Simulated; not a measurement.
# I2K2H2, LDA: a self-consistent calculation at fixed positions

Program: an electronic-structure code (development build), plane waves with its own PAW datasets. The cell is a known structure type with other elements put in, at an estimated volume. It was generated, and needn't be a real material.

## Input

Lengths are in Å, energies in eV and positions fractional. Keys for the starting density, mixing and convergence are left out.

```yaml
crystal:
  lattice:
    - [4.708337, 0.0, 0.0]
    - [0.0, 4.708337, 0.0]
    - [0.0, 0.0, 7.739404]
  atoms:
    - { symbol: I, position: [0.25, 0.25, 0.6578] }
    - { symbol: I, position: [0.75, 0.75, 0.3422] }
    - { symbol: K, position: [0.25, 0.25, 0.1767] }
    - { symbol: K, position: [0.75, 0.75, 0.8233] }
    - { symbol: H, position: [0.75, 0.25, 0.0] }
    - { symbol: H, position: [0.25, 0.75, 0.0] }
kpoints:
  mp_grid: { grid: [4, 4, 3], shift: [0.5, 0.5, 0.5] }
magnetization:
  spin_polarized: false
scf:
  occupations: { method: methfessel_paxton, width: 0.2898 }
  lower_state_search: "off"
hamiltonian:
  pseudopotentials: { kind: paw }
  xc: lda
basis:
  ecutwfc: 420
```

## Result

- Free energy: -17736.1817 eV per cell, -2956.0303 eV per atom (its zero depends on the PAW datasets)
- Energy extrapolated to zero smearing: -17736.1626 eV per cell
- Valence electrons: 54
- k-points at the start of the run: 6
- Spin: not polarised

Electrons near each atom are the smooth valence density's integral over a sphere (radii in Å: I 1.40, K 1.40, H 0.66). The spheres may overlap, only waves up to 11 Å⁻¹ are summed, and the values aren't ionic charges.

| Atom | Electrons |
|---|---|
| I 1 | 15.01 |
| I 2 | 15.01 |
| K 3 | 7.83 |
| K 4 | 7.83 |
| H 5 | 0.49 |
| H 6 | 0.49 |

Long-wave Fourier components of the smooth valence density, as its integral over the cell times exp(-iG·r), in electrons:

| h k l | d, Å | Re | Im |
|---|---|---|---|
| 0 0 1 | 7.739 | -8.00 | 0.00 |
| 0 1 1 | 4.022 | 9.69 | 0.00 |
| 0 1 -1 | 4.022 | -9.69 | 0.00 |
| 1 0 1 | 4.022 | 9.69 | 0.00 |
| 1 0 -1 | 4.022 | -9.69 | 0.00 |
| 0 0 2 | 3.870 | -15.6 | 0.00 |
| 1 1 0 | 3.329 | -31.4 | 0.00 |
| 1 -1 0 | 3.329 | 31.4 | 0.00 |
| 1 1 1 | 3.058 | 7.98 | 0.00 |
| 1 1 -1 | 3.058 | 7.98 | 0.00 |
| 1 -1 1 | 3.058 | -7.98 | 0.00 |
| 1 -1 -1 | 3.058 | -7.98 | 0.00 |
| 0 1 2 | 2.990 | -26.4 | 0.00 |
| 0 1 -2 | 2.990 | 26.4 | 0.00 |

This state isn't known to be the ground state.
